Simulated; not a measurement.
# Pb2O9N2, r2SCAN: a self-consistent calculation at fixed positions

Program: an electronic-structure code (development build), plane waves with its own PAW datasets. The cell is a slab in vacuum. It was generated, and needn't be a real material.

## Input

Lengths are in Å, energies in eV and positions fractional. Keys for the starting density, mixing and convergence are left out.

```yaml
crystal:
  lattice:
    - [7.788295, 0.0, 0.0]
    - [1.3933, -4.581183, 0.0]
    - [0.0, 0.0, 12.103124]
  atoms:
    - { symbol: Pb, position: [0.753598, 0.089688, 0.164275] }
    - { symbol: Pb, position: [0.218325, 0.870753, 0.157539] }
    - { symbol: O, position: [0.768552, 0.264128, 0.368133] }
    - { symbol: O, position: [0.217363, 0.07038, 0.374852] }
    - { symbol: O, position: [0.619402, 0.688274, 0.284158] }
    - { symbol: O, position: [0.376961, 0.314987, 0.044557] }
    - { symbol: O, position: [0.621477, 0.663098, 0.052056] }
    - { symbol: O, position: [0.360178, 0.302261, 0.281673] }
    - { symbol: "N", position: [0.65582, 0.539077, 0.366939] }
    - { symbol: "N", position: [0.313895, 0.244084, 0.376638] }
    - { symbol: O, position: [0.990211, 0.761971, 0.051457] }
    - { symbol: O, position: [0.989736, 0.760172, 0.272852] }
    - { symbol: O, position: [0.003959, 0.304496, 0.15799] }
kpoints:
  mp_grid: { grid: [3, 4, 1], shift: [0.0, 0.5, 0.0] }
magnetization:
  spin_polarized: false
scf:
  occupations: { method: fermi_dirac, width: 0.1293 }
  lower_state_search: "off"
hamiltonian:
  pseudopotentials: { kind: paw }
  xc: r2scan
basis:
  ecutwfc: 500
```

## Result

- Free energy: -29696.9813 eV per cell, -2284.3832 eV per atom (its zero depends on the PAW datasets)
- Energy extrapolated to zero smearing: -29696.4784 eV per cell
- Valence electrons: 92
- k-points at the start of the run: 6
- Spin: not polarised

Electrons near each atom are the smooth valence density's integral over a sphere (radii in Å: Pb 1.40, O 0.95, N 1.02). The spheres may overlap, only waves up to 11 Å⁻¹ are summed, and the values aren't ionic charges.

| Atom | Electrons |
|---|---|
| Pb 1 | 11.67 |
| Pb 2 | 11.71 |
| O 3 | 5.66 |
| O 4 | 5.82 |
| O 5 | 5.95 |
| O 6 | 5.16 |
| O 7 | 5.17 |
| O 8 | 5.89 |
| N 9 | 5.72 |
| N 10 | 5.80 |
| O 11 | 5.29 |
| O 12 | 5.30 |
| O 13 | 5.34 |

Long-wave Fourier components of the smooth valence density, as its integral over the cell times exp(-iG·r), in electrons:

| h k l | d, Å | Re | Im |
|---|---|---|---|
| 0 0 1 | 12.103 | 16.1 | -65.4 |
| 1 0 0 | 7.451 | 1.45 | -0.09 |
| 1 0 1 | 6.345 | 4.93 | -2.24 |
| 1 0 -1 | 6.345 | 3.89 | 3.13 |
| 0 0 2 | 6.052 | -14.8 | -9.62 |
| 1 0 2 | 4.697 | -3.03 | -10.7 |
| 1 0 -2 | 4.697 | -3.98 | 7.77 |
| 0 1 0 | 4.581 | 6.46 | -3.40 |
| 1 1 0 | 4.536 | 6.19 | -0.33 |
| 0 1 1 | 4.285 | -0.42 | 2.36 |
| 0 1 -1 | 4.285 | 6.06 | 16.4 |
| 1 1 1 | 4.247 | 2.15 | 2.47 |
| 1 1 -1 | 4.247 | 4.69 | 14.5 |
| 0 0 3 | 4.034 | 6.07 | -13.7 |

This state isn't known to be the ground state.
